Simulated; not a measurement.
# Ag3Pb3, a composed functional: a self-consistent calculation at fixed positions

Program: an electronic-structure code (development build), plane waves with its own PAW datasets. The cell is a known structure type with other elements put in, at an estimated volume. It was generated, and needn't be a real material.

## Input

Lengths are in Å, energies in eV and positions fractional. Keys for the starting density, mixing and convergence are left out.

```yaml
crystal:
  lattice:
    - [2.947503, 5.105223, 0.0]
    - [-2.947503, 5.105223, 0.0]
    - [0.0, 0.0, 4.597233]
  atoms:
    - { symbol: Ag, position: [0.5, 0.5, 0.0] }
    - { symbol: Ag, position: [0.5, 0.0, 0.0] }
    - { symbol: Ag, position: [0.0, 0.5, 0.0] }
    - { symbol: Pb, position: [0.3333, 0.3334, 0.5] }
    - { symbol: Pb, position: [0.6666, 0.6667, 0.5] }
    - { symbol: Pb, position: [0.0, 0.0, 0.0] }
kpoints:
  mp_grid: { grid: [4, 4, 4], shift: [0.0, 0.0, 0.0] }
magnetization:
  spin_polarized: false
scf:
  occupations: { method: fermi_dirac }
  lower_state_search: "off"
hamiltonian:
  pseudopotentials: { kind: paw }
  xc: { exchange: r2scan, correlation: pbe }
basis:
  ecutwfc: 500
```

## Result

- Free energy: -58566.6445 eV per cell, -9761.1074 eV per atom (its zero depends on the PAW datasets)
- Energy extrapolated to zero smearing: -58566.6001 eV per cell
- Valence electrons: 99
- k-points at the start of the run: 21
- Spin: not polarised

Electrons near each atom are the smooth valence density's integral over a sphere (radii in Å: Ag 1.40, Pb 1.40). The spheres may overlap, only waves up to 11 Å⁻¹ are summed, and the values aren't ionic charges.

| Atom | Electrons |
|---|---|
| Ag 1 | 18.21 |
| Ag 2 | 18.21 |
| Ag 3 | 18.21 |
| Pb 4 | 12.12 |
| Pb 5 | 12.12 |
| Pb 6 | 12.01 |

Long-wave Fourier components of the smooth valence density, as its integral over the cell times exp(-iG·r), in electrons:

| h k l | d, Å | Re | Im |
|---|---|---|---|
| 0 1 0 | 5.105 | -16.3 | 0.00 |
| 1 0 0 | 5.105 | -16.3 | 0.00 |
| 1 1 0 | 5.105 | -16.3 | 0.00 |
| 0 0 1 | 4.597 | 36.9 | 0.00 |
| 0 1 1 | 3.416 | 3.18 | 0.00 |
| 0 1 -1 | 3.416 | 3.18 | 0.00 |
| 1 0 1 | 3.416 | 3.18 | 0.00 |
| 1 0 -1 | 3.416 | 3.18 | 0.00 |
| 1 1 1 | 3.416 | 3.17 | 0.00 |
| 1 1 -1 | 3.416 | 3.17 | 0.00 |
| 1 -1 0 | 2.947 | 9.49 | 0.01 |
| 1 2 0 | 2.947 | 9.49 | 0.00 |
| 2 1 0 | 2.947 | 9.49 | 0.00 |
| 0 2 0 | 2.553 | 33.1 | 0.00 |

This state isn't known to be the ground state.
